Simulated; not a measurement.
# Gd2Ir4, r2SCAN: a self-consistent calculation at fixed positions

Program: an electronic-structure code (development build), plane waves with its own PAW datasets. The cell is a slab in vacuum. It was generated, and needn't be a real material.

## Input

Lengths are in Å, energies in eV and positions fractional. Keys for the starting density, mixing and convergence are left out.

```yaml
crystal:
  lattice:
    - [5.167653, 0.0, 0.0]
    - [2.588567, 4.474026, 0.0]
    - [0.0, 0.0, 19.65494922]
  atoms:
    - { symbol: Gd, position: [0.059936, 0.051691, 0.43246105] }
    - { symbol: Gd, position: [0.399802, 0.395392, 0.48050189] }
    - { symbol: Ir, position: [0.899182, 0.924422, 0.56753895] }
    - { symbol: Ir, position: [0.400055, 0.893498, 0.56698512] }
    - { symbol: Ir, position: [0.721623, 0.739211, 0.45977138] }
    - { symbol: Ir, position: [0.87857, 0.41059, 0.56720653] }
kpoints:
  mp_grid: { grid: [4, 4, 1], shift: [0.0, 0.0, 0.0] }
magnetization:
  spin_polarized: false
scf:
  occupations: { method: fermi_dirac, width: 0.1378 }
hamiltonian:
  pseudopotentials: { kind: paw }
  xc: r2scan
efield:
  axis: 3
  dipole_correction: true
basis:
  ecutwfc: 500
```

## Result

- Free energy: -66469.1813 eV per cell, -11078.1969 eV per atom (its zero depends on the PAW datasets)
- Energy extrapolated to zero smearing: -66468.7999 eV per cell
- Valence electrons: 104
- k-points at the start of the run: 10
- Spin: not polarised

Electrons near each atom are the smooth valence density's integral over a sphere (radii in Å: Gd 1.40, Ir 1.40). The spheres may overlap, only waves up to 11 Å⁻¹ are summed, and the values aren't ionic charges.

| Atom | Electrons |
|---|---|
| Gd 1 | 15.96 |
| Gd 2 | 15.96 |
| Ir 3 | 16.11 |
| Ir 4 | 16.13 |
| Ir 5 | 16.12 |
| Ir 6 | 16.13 |

Long-wave Fourier components of the smooth valence density, as its integral over the cell times exp(-iG·r), in electrons:

| h k l | d, Å | Re | Im |
|---|---|---|---|
| 0 0 1 | 19.655 | -95.9 | 7.04 |
| 0 0 2 | 9.828 | 73.7 | -11.6 |
| 0 0 3 | 6.552 | -43.8 | 12.0 |
| 0 0 4 | 4.914 | 13.5 | -8.27 |
| 1 1 0 | 4.477 | 0.37 | -12.5 |
| 0 1 0 | 4.474 | 12.0 | 7.81 |
| 1 0 0 | 4.473 | 8.67 | 9.27 |
| 1 1 1 | 4.365 | 2.68 | 8.76 |
| 1 1 -1 | 4.365 | -2.64 | 12.2 |
| 0 1 1 | 4.362 | -12.3 | -6.35 |
| 0 1 -1 | 4.362 | -7.71 | -7.78 |
| 1 0 1 | 4.361 | -10.2 | -7.72 |
| 1 0 -1 | 4.361 | -3.46 | -9.04 |
| 1 1 2 | 4.074 | -5.92 | -2.06 |

This state isn't known to be the ground state.
